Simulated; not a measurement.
# Ge4Tb4Mo4, r2SCAN: a self-consistent calculation at fixed positions

Program: an electronic-structure code (development build), plane waves with its own PAW datasets. The cell is a known structure type with other elements put in, then strained and with its atoms displaced. It was generated, and needn't be a real material.

## Input

Lengths are in Å, energies in eV and positions fractional. Keys for the starting density, mixing and convergence are left out.

```yaml
crystal:
  lattice:
    - [6.959213, -0.0633, -0.018316]
    - [-0.039234, 4.342661, 0.006279]
    - [-0.019806, 0.010954, 7.615209]
  atoms:
    - { symbol: Ge, position: [0.305708, 0.254189, 0.428137] }
    - { symbol: Ge, position: [0.186293, 0.735128, 0.929068] }
    - { symbol: Ge, position: [0.825409, 0.259883, 0.095801] }
    - { symbol: Ge, position: [0.688672, 0.753988, 0.583223] }
    - { symbol: Tb, position: [0.984409, 0.235178, 0.703382] }
    - { symbol: Tb, position: [0.504843, 0.738383, 0.198577] }
    - { symbol: Tb, position: [0.485364, 0.254045, 0.803732] }
    - { symbol: Tb, position: [0.011935, 0.764273, 0.312976] }
    - { symbol: Mo, position: [0.200883, 0.240767, 0.090884] }
    - { symbol: Mo, position: [0.293404, 0.74251, 0.600414] }
    - { symbol: Mo, position: [0.713565, 0.22041, 0.402438] }
    - { symbol: Mo, position: [0.80133, 0.739105, 0.901357] }
kpoints:
  mp_grid: { grid: [3, 4, 3], shift: [0.5, 0.5, 0.0] }
magnetization:
  spin_polarized: false
scf:
  occupations: { method: fermi_dirac }
  lower_state_search: standard
hamiltonian:
  pseudopotentials: { kind: paw }
  xc: r2scan
basis:
  ecutwfc: 500
```

## Result

- Free energy: -76887.9670 eV per cell, -6407.3306 eV per atom (its zero depends on the PAW datasets)
- Energy extrapolated to zero smearing: -76887.6890 eV per cell
- Valence electrons: 188
- k-points at the start of the run: 18
- Spin: not polarised

Electrons near each atom are the smooth valence density's integral over a sphere (radii in Å: Ge 1.40, Tb 1.40, Mo 1.40). The spheres may overlap, only waves up to 11 Å⁻¹ are summed, and the values aren't ionic charges.

| Atom | Electrons |
|---|---|
| Ge 1 | 13.32 |
| Ge 2 | 13.40 |
| Ge 3 | 13.36 |
| Ge 4 | 13.37 |
| Tb 5 | 17.01 |
| Tb 6 | 16.94 |
| Tb 7 | 16.99 |
| Tb 8 | 16.99 |
| Mo 9 | 12.82 |
| Mo 10 | 12.79 |
| Mo 11 | 12.82 |
| Mo 12 | 12.77 |

Long-wave Fourier components of the smooth valence density, as its integral over the cell times exp(-iG·r), in electrons:

| h k l | d, Å | Re | Im |
|---|---|---|---|
| 0 0 1 | 7.615 | -0.59 | 0.27 |
| 1 0 0 | 6.958 | 3.16 | -1.14 |
| 1 0 -1 | 5.150 | 5.89 | -0.53 |
| 1 0 1 | 5.124 | 6.49 | -2.55 |
| 0 1 0 | 4.342 | 0.77 | 0.10 |
| 0 0 2 | 3.808 | -6.10 | 0.14 |
| 0 1 1 | 3.777 | 4.32 | -1.74 |
| 0 1 -1 | 3.768 | -12.1 | 0.49 |
| 1 -1 0 | 3.714 | 2.52 | 3.30 |
| 1 1 0 | 3.654 | 2.94 | 0.50 |
| 2 0 0 | 3.479 | -8.38 | 3.51 |
| 1 0 -2 | 3.348 | -1.85 | -5.78 |
| 1 -1 -1 | 3.345 | -7.13 | -3.55 |
| 1 0 2 | 3.333 | 4.41 | -2.51 |

This state isn't known to be the ground state.
